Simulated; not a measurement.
# LiPbF6, revPBE0: a self-consistent calculation at fixed positions

Program: an electronic-structure code (development build), plane waves with its own PAW datasets. The cell is a known structure type with other elements put in, at an estimated volume. It was generated, and needn't be a real material.

## Input

Lengths are in Å, energies in eV and positions fractional. Keys for the starting density, mixing and convergence are left out.

```yaml
crystal:
  lattice:
    - [2.694256, 4.666588, 0.0]
    - [-2.694256, 4.666588, 0.0]
    - [-2.694256, 1.555526, 4.835467]
  atoms:
    - { symbol: Li, position: [0.5, 0.0, 0.5] }
    - { symbol: Pb, position: [0.0, 0.0, 0.0] }
    - { symbol: F, position: [0.238, 0.1248, 0.7609] }
    - { symbol: F, position: [0.6372, 0.4771, 0.7609] }
    - { symbol: F, position: [0.8857, 0.8763, 0.7609] }
    - { symbol: F, position: [0.762, 0.8752, 0.2391] }
    - { symbol: F, position: [0.3628, 0.5229, 0.2391] }
    - { symbol: F, position: [0.1143, 0.1237, 0.2391] }
kpoints:
  mp_grid: { grid: [3, 3, 2], shift: [0, 0, 0] }
magnetization:
  spin_polarized: false
scf:
  occupations: { method: fermi_dirac }
hamiltonian:
  pseudopotentials: { kind: paw }
  xc: revpbe0
basis:
  ecutwfc: 420
```

## Result

The hybrid ran on the mesh above. Its free energy and density were then corrected to a 4×5×4 mesh, by adding the change that a revPBE run showed between the two meshes.

- Free energy: -16972.7880 eV per cell, -2121.5985 eV per atom (its zero depends on the PAW datasets)
- Valence electrons: 59
- k-points at the start of the run: 10
- Spin: not polarised

Electrons near each atom are the smooth valence density's integral over a sphere (radii in Å: Li 1.40, Pb 1.40, F 0.96). The spheres may overlap, only waves up to 11 Å⁻¹ are summed, and the values aren't ionic charges.

| Atom | Electrons |
|---|---|
| Li 1 | 2.69 |
| Pb 2 | 12.56 |
| F 3 | 6.70 |
| F 4 | 6.72 |
| F 5 | 6.68 |
| F 6 | 6.70 |
| F 7 | 6.72 |
| F 8 | 6.68 |

Long-wave Fourier components of the smooth valence density, as its integral over the cell times exp(-iG·r), in electrons:

| h k l | d, Å | Re | Im |
|---|---|---|---|
| 0 0 1 | 4.835 | 10.7 | 0.00 |
| 1 0 0 | 4.442 | 9.84 | 0.00 |
| 0 1 1 | 4.442 | 9.92 | 0.00 |
| 1 1 0 | 4.442 | 9.94 | 0.00 |
| 0 1 0 | 3.925 | 16.2 | 0.00 |
| 1 0 -1 | 3.925 | 16.3 | 0.00 |
| 1 1 1 | 3.925 | 16.3 | 0.00 |
| 1 1 -1 | 2.864 | 4.35 | 0.00 |
| 0 1 2 | 2.864 | 4.45 | 0.00 |
| 1 0 1 | 2.864 | 4.41 | 0.00 |
| 1 -1 -1 | 2.694 | -5.99 | 0.00 |
| 2 1 0 | 2.694 | -5.96 | 0.00 |
| 1 2 1 | 2.694 | -5.99 | 0.00 |
| 0 1 -1 | 2.464 | 3.13 | 0.00 |

This state isn't known to be the ground state.
